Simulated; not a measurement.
# EuF2, PBE: a self-consistent calculation at fixed positions

Program: an electronic-structure code (development build), plane waves with its own PAW datasets. The cell matches entry 1010395 of the Crystallography Open Database, at 0.993 times its volume per atom.

## Input

Lengths are in Å, energies in eV and positions fractional. Keys for the starting density, mixing and convergence are left out.

```yaml
crystal:
  lattice:
    - [0.0, 2.891029, 2.891029]
    - [2.891029, 0.0, 2.891029]
    - [2.891029, 2.891029, 0.0]
  atoms:
    - { symbol: Eu, position: [0.0, 0.0, 0.0] }
    - { symbol: F, position: [0.25, 0.25, 0.25] }
    - { symbol: F, position: [0.75, 0.75, 0.75] }
kpoints:
  mp_grid: { grid: [5, 5, 5], shift: [0.0, 0.0, 0.0] }
magnetization:
  spin_polarized: false
scf:
  occupations: { method: fermi_dirac }
  lower_state_search: "off"
hamiltonian:
  pseudopotentials: { kind: paw }
  xc: pbe
basis:
  ecutwfc: 420
```

## Result

- Free energy: -10381.8804 eV per cell, -3460.6268 eV per atom (its zero depends on the PAW datasets)
- Energy extrapolated to zero smearing: -10381.4865 eV per cell
- Valence electrons: 31
- k-points at the start of the run: 10
- Spin: not polarised

Electrons near each atom are the smooth valence density's integral over a sphere (radii in Å: Eu 1.40, F 0.96). The spheres may overlap, only waves up to 11 Å⁻¹ are summed, and the values aren't ionic charges.

| Atom | Electrons |
|---|---|
| Eu 1 | 14.79 |
| F 2 | 6.72 |
| F 3 | 6.72 |

Long-wave Fourier components of the smooth valence density, as its integral over the cell times exp(-iG·r), in electrons:

| h k l | d, Å | Re | Im |
|---|---|---|---|
| 0 1 0 | 3.338 | 10.7 | 0.00 |
| 1 0 0 | 3.338 | 10.7 | 0.00 |
| 0 0 1 | 3.338 | 10.7 | 0.00 |
| 1 1 1 | 3.338 | 10.7 | 0.00 |
| 0 1 1 | 2.891 | -1.35 | 0.00 |
| 1 0 1 | 2.891 | -1.35 | 0.00 |
| 1 1 0 | 2.891 | -1.35 | 0.00 |
| 1 -1 0 | 2.044 | 14.4 | 0.00 |
| 0 1 -1 | 2.044 | 14.4 | 0.00 |
| 1 0 -1 | 2.044 | 14.4 | 0.00 |
| 1 2 1 | 2.044 | 14.4 | 0.00 |
| 2 1 1 | 2.044 | 14.4 | 0.00 |
| 1 1 2 | 2.044 | 14.4 | 0.00 |
| 1 -1 1 | 1.743 | 4.69 | 0.00 |

This state isn't known to be the ground state.
